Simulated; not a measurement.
# MnS3Sb, PBE: a self-consistent calculation at fixed positions

Program: an electronic-structure code (development build), plane waves with its own PAW datasets. The system is an isolated atom, molecule or cluster in a periodic box.

## Input

Lengths are in Å, energies in eV and positions fractional. Keys for the starting density, mixing and convergence are left out.

```yaml
crystal:
  lattice:
    - [14.579729, 0.0, 0.0]
    - [0.0, 14.579729, 0.0]
    - [0.0, 0.0, 14.579729]
  atoms:
    - { symbol: Mn, position: [0.5, 0.5, 0.5], spin: 4.5 }
    - { symbol: S, position: [0.569835658, 0.5, 0.337932811] }
    - { symbol: S, position: [0.622864987, 0.633997011, 0.532573504] }
    - { symbol: Sb, position: [0.686487523, 0.633997011, 0.372880633] }
    - { symbol: S, position: [0.430164342, 0.5, 0.662067189] }
kpoints:
  mp_grid: { grid: [1, 1, 1], shift: [0.0, 0.0, 0.0] }
magnetization:
  spin_polarized: true
scf:
  occupations: { method: gaussian, width: 0.0763 }
hamiltonian:
  pseudopotentials: { kind: paw }
  xc: pbe
basis:
  ecutwfc: 420
```

## Result

- Free energy: -13086.2002 eV per cell, -2617.2400 eV per atom (its zero depends on the PAW datasets)
- Energy extrapolated to zero smearing: -13086.2001 eV per cell
- Valence electrons: 48
- k-points at the start of the run: 1
- Spin: collinear
- Total spin moment of the cell: about 4.0 μB

Electrons near each atom are the smooth valence density's integral over a sphere (radii in Å: Mn 1.40, S 1.32, Sb 1.40). The spheres may overlap, only waves up to 11 Å⁻¹ are summed, and the values aren't ionic charges. The spin moments are the program's own, from other spheres that don't overlap.

| Atom | Electrons | Spin moment, μB |
|---|---|---|
| Mn 1 | 13.67 | 4.28 |
| S 2 | 5.09 | -0.04 |
| S 3 | 5.09 | 0.03 |
| Sb 4 | 12.84 | 0.06 |
| S 5 | 4.92 | -0.66 |

Long-wave Fourier components of the smooth valence density, as its integral over the cell times exp(-iG·r), in electrons:

| h k l | d, Å | Re | Im |
|---|---|---|---|
| 0 0 1 | 14.580 | -36.5 | -8.97 |
| 0 1 0 | 14.580 | -39.9 | 15.1 |
| 1 0 0 | 14.580 | -35.1 | 17.3 |
| 0 1 1 | 10.309 | 36.9 | -5.61 |
| 0 1 -1 | 10.309 | 23.8 | -17.3 |
| 1 0 1 | 10.309 | 39.9 | -9.83 |
| 1 0 -1 | 10.309 | 14.9 | -15.9 |
| 1 1 0 | 10.309 | 18.5 | -18.3 |
| 1 -1 0 | 10.309 | 43.4 | -4.10 |
| 1 1 1 | 8.418 | -26.6 | 18.1 |
| 1 1 -1 | 8.418 | -3.18 | 9.99 |
| 1 -1 1 | 8.418 | -40.7 | -5.39 |
| 1 -1 -1 | 8.418 | -26.2 | 10.7 |
| 0 0 2 | 7.290 | 13.4 | 11.0 |

This state isn't known to be the ground state.
